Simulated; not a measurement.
# Y2C2I2, HSE06: a self-consistent calculation at fixed positions

Program: an electronic-structure code (development build), plane waves with its own PAW datasets. The cell is strained, with displaced atoms. It was generated, and needn't be a real material.

## Input

Lengths are in Å, energies in eV and positions fractional. Keys for the starting density, mixing and convergence are left out.

```yaml
crystal:
  lattice:
    - [0.051279, 3.968385, 0.045566]
    - [3.562558, -1.936615, 0.002113]
    - [0.469302, -0.115374, -10.393454]
  atoms:
    - { symbol: "Y", position: [0.136353, 0.303029, 0.868178] }
    - { symbol: "Y", position: [0.837673, 0.711297, 0.125724] }
    - { symbol: C, position: [0.416584, 0.851802, 0.971587] }
    - { symbol: C, position: [0.583723, 0.181729, 0.027098] }
    - { symbol: I, position: [0.162683, 0.350634, 0.335698] }
    - { symbol: I, position: [0.809564, 0.654515, 0.654529] }
kpoints:
  mp_grid: { grid: [4, 4, 1], shift: [0, 0, 0] }
magnetization:
  spin_polarized: false
scf:
  occupations: { method: fermi_dirac }
hamiltonian:
  pseudopotentials: { kind: paw }
  xc: hse06
basis:
  ecutwfc: 420
```

## Result

The hybrid ran on the mesh above. Its free energy and density were then corrected to a 5×5×2 mesh, by adding the change that a PBE run showed between the two meshes.

- Free energy: -23244.7162 eV per cell, -3874.1194 eV per atom (its zero depends on the PAW datasets)
- Valence electrons: 64
- k-points at the start of the run: 10
- Spin: not polarised

Electrons near each atom are the smooth valence density's integral over a sphere (radii in Å: Y 1.40, C 1.06, I 1.40). The spheres may overlap, only waves up to 11 Å⁻¹ are summed, and the values aren't ionic charges.

| Atom | Electrons |
|---|---|
| Y 1 | 8.87 |
| Y 2 | 8.94 |
| C 3 | 4.21 |
| C 4 | 4.24 |
| I 5 | 15.15 |
| I 6 | 15.14 |

Long-wave Fourier components of the smooth valence density, as its integral over the cell times exp(-iG·r), in electrons:

| h k l | d, Å | Re | Im |
|---|---|---|---|
| 0 0 1 | 10.394 | 4.09 | -0.24 |
| 0 0 2 | 5.197 | -6.08 | -0.71 |
| 0 1 0 | 3.585 | -14.4 | 0.11 |
| 1 0 0 | 3.511 | 12.6 | 1.50 |
| 0 0 3 | 3.465 | 18.1 | 1.61 |
| 1 -1 0 | 3.432 | 13.1 | 1.52 |
| 0 1 1 | 3.430 | -1.02 | -0.43 |
| 0 1 -1 | 3.349 | 15.0 | -0.72 |
| 1 0 -1 | 3.328 | 4.34 | 0.57 |
| 1 0 1 | 3.325 | -14.2 | -1.42 |
| 1 -1 -1 | 3.296 | -14.3 | -0.75 |
| 1 -1 1 | 3.222 | 3.85 | 0.61 |
| 0 1 2 | 3.006 | 30.5 | 0.77 |
| 1 -1 -2 | 2.916 | 16.6 | 0.90 |

This state isn't known to be the ground state.
